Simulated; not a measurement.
# Cd2Li2, HSE06 with spin-orbit coupling: a self-consistent calculation at fixed positions

Program: an electronic-structure code (development build), plane waves with its own PAW datasets. The cell is a known structure type with other elements put in, at an estimated volume. It was generated, and needn't be a real material.

## Input

Lengths are in Å, energies in eV and positions fractional. Keys for the starting density, mixing and convergence are left out.

```yaml
crystal:
  lattice:
    - [0.0, 3.420705, 3.420705]
    - [3.420705, 0.0, 3.420705]
    - [3.420705, 3.420705, 0.0]
  atoms:
    - { symbol: Cd, position: [0.5, 0.5, 0.5] }
    - { symbol: Cd, position: [0.75, 0.75, 0.75] }
    - { symbol: Li, position: [0.0, 0.0, 0.0] }
    - { symbol: Li, position: [0.25, 0.25, 0.25] }
kpoints:
  mp_grid: { grid: [3, 3, 3], shift: [0, 0, 0] }
magnetization:
  noncollinear: true
  spin_orbit: true
scf:
  occupations: { method: fermi_dirac }
hamiltonian:
  pseudopotentials: { kind: paw_fr }
  xc: hse06
basis:
  ecutwfc: 420
```

## Result

The hybrid ran on the mesh above. Its free energy and density were then corrected to a 5×5×5 mesh, by adding the change that a PBE run showed between the two meshes.

- Free energy: -16925.0025 eV per cell, -4231.2506 eV per atom (its zero depends on the PAW datasets)
- Valence electrons: 46
- k-points at the start of the run: 4
- Spin: spinor wavefunctions, with every site's spin moment under 0.01 μB

Electrons near each atom are the smooth valence density's integral over a sphere (radii in Å: Cd 1.40, Li 1.40). The spheres may overlap, only waves up to 11 Å⁻¹ are summed, and the values aren't ionic charges.

| Atom | Electrons |
|---|---|
| Cd 1 | 18.73 |
| Cd 2 | 18.73 |
| Li 3 | 2.54 |
| Li 4 | 2.54 |

Long-wave Fourier components of the smooth valence density, as its integral over the cell times exp(-iG·r), in electrons:

| h k l | d, Å | Re | Im |
|---|---|---|---|
| 0 0 1 | 3.950 | -13.6 | 13.6 |
| 0 1 0 | 3.950 | -13.6 | 13.6 |
| 1 0 0 | 3.950 | -13.6 | 13.6 |
| 1 1 1 | 3.950 | -13.6 | -13.6 |
| 0 1 -1 | 2.419 | 25.8 | 0.00 |
| 1 0 -1 | 2.419 | 25.8 | 0.00 |
| 1 1 2 | 2.419 | 25.8 | 0.00 |
| 1 2 1 | 2.419 | 25.8 | 0.00 |
| 1 -1 0 | 2.419 | 25.8 | 0.00 |
| 2 1 1 | 2.419 | 25.8 | 0.00 |
| 0 1 2 | 2.063 | -8.06 | -8.06 |
| 0 2 1 | 2.063 | -8.06 | -8.06 |
| 1 0 2 | 2.063 | -8.06 | -8.06 |
| 1 1 -1 | 2.063 | -8.06 | 8.06 |

This state isn't known to be the ground state.
